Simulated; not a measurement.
# ErB2Os3, r2SCAN: a self-consistent calculation at fixed positions

Program: an electronic-structure code (development build), plane waves with its own PAW datasets. The cell is a known structure type with other elements put in, then strained and with its atoms displaced. It was generated, and needn't be a real material.

## Input

Lengths are in Å, energies in eV and positions fractional. Keys for the starting density, mixing and convergence are left out.

```yaml
crystal:
  lattice:
    - [5.296817, 0.033578, 0.041211]
    - [-2.619329, 4.600195, -0.021213]
    - [0.022767, -0.000388, 2.908419]
  atoms:
    - { symbol: Er, position: [0.99211, 0.994849, 0.996694] }
    - { symbol: B, position: [0.328931, 0.658488, 0.005569] }
    - { symbol: B, position: [0.66366, 0.322503, 0.984108] }
    - { symbol: Os, position: [0.509063, 0.002601, 0.531286] }
    - { symbol: Os, position: [0.489489, 0.496278, 0.480279] }
    - { symbol: Os, position: [0.999564, 0.513144, 0.48745] }
kpoints:
  mp_grid: { grid: [4, 4, 6], shift: [0.0, 0.5, 0.5] }
magnetization:
  spin_polarized: false
scf:
  occupations: { method: fermi_dirac }
  lower_state_search: standard
hamiltonian:
  pseudopotentials: { kind: paw }
  xc: r2scan
basis:
  ecutwfc: 500
```

## Result

- Free energy: -46603.5526 eV per cell, -7767.2588 eV per atom (its zero depends on the PAW datasets)
- Energy extrapolated to zero smearing: -46603.3732 eV per cell
- Valence electrons: 76
- k-points at the start of the run: 48
- Spin: not polarised

Electrons near each atom are the smooth valence density's integral over a sphere (radii in Å: Er 1.40, B 1.15, Os 1.40). The spheres may overlap, only waves up to 11 Å⁻¹ are summed, and the values aren't ionic charges.

| Atom | Electrons |
|---|---|
| Er 1 | 20.27 |
| B 2 | 3.79 |
| B 3 | 3.76 |
| Os 4 | 15.64 |
| Os 5 | 15.63 |
| Os 6 | 15.61 |

Long-wave Fourier components of the smooth valence density, as its integral over the cell times exp(-iG·r), in electrons:

| h k l | d, Å | Re | Im |
|---|---|---|---|
| 1 0 0 | 4.619 | 3.47 | 0.77 |
| 0 1 0 | 4.617 | 3.49 | 1.00 |
| 1 -1 0 | 4.569 | 3.43 | 0.37 |
| 0 0 1 | 2.908 | -9.27 | 0.33 |
| 1 1 0 | 2.676 | 7.46 | 3.27 |
| 2 -1 0 | 2.648 | 7.46 | -1.49 |
| 1 -2 0 | 2.647 | 7.32 | 0.88 |
| 1 0 1 | 2.476 | 18.3 | -0.25 |
| 1 -1 1 | 2.469 | 18.6 | -1.27 |
| 0 1 -1 | 2.461 | 18.5 | -3.09 |
| 0 1 1 | 2.460 | 18.9 | 3.16 |
| 1 0 -1 | 2.446 | 18.6 | 1.51 |
| 1 -1 -1 | 2.438 | 18.3 | 1.78 |
| 2 0 0 | 2.310 | 30.3 | 1.28 |

This state isn't known to be the ground state.
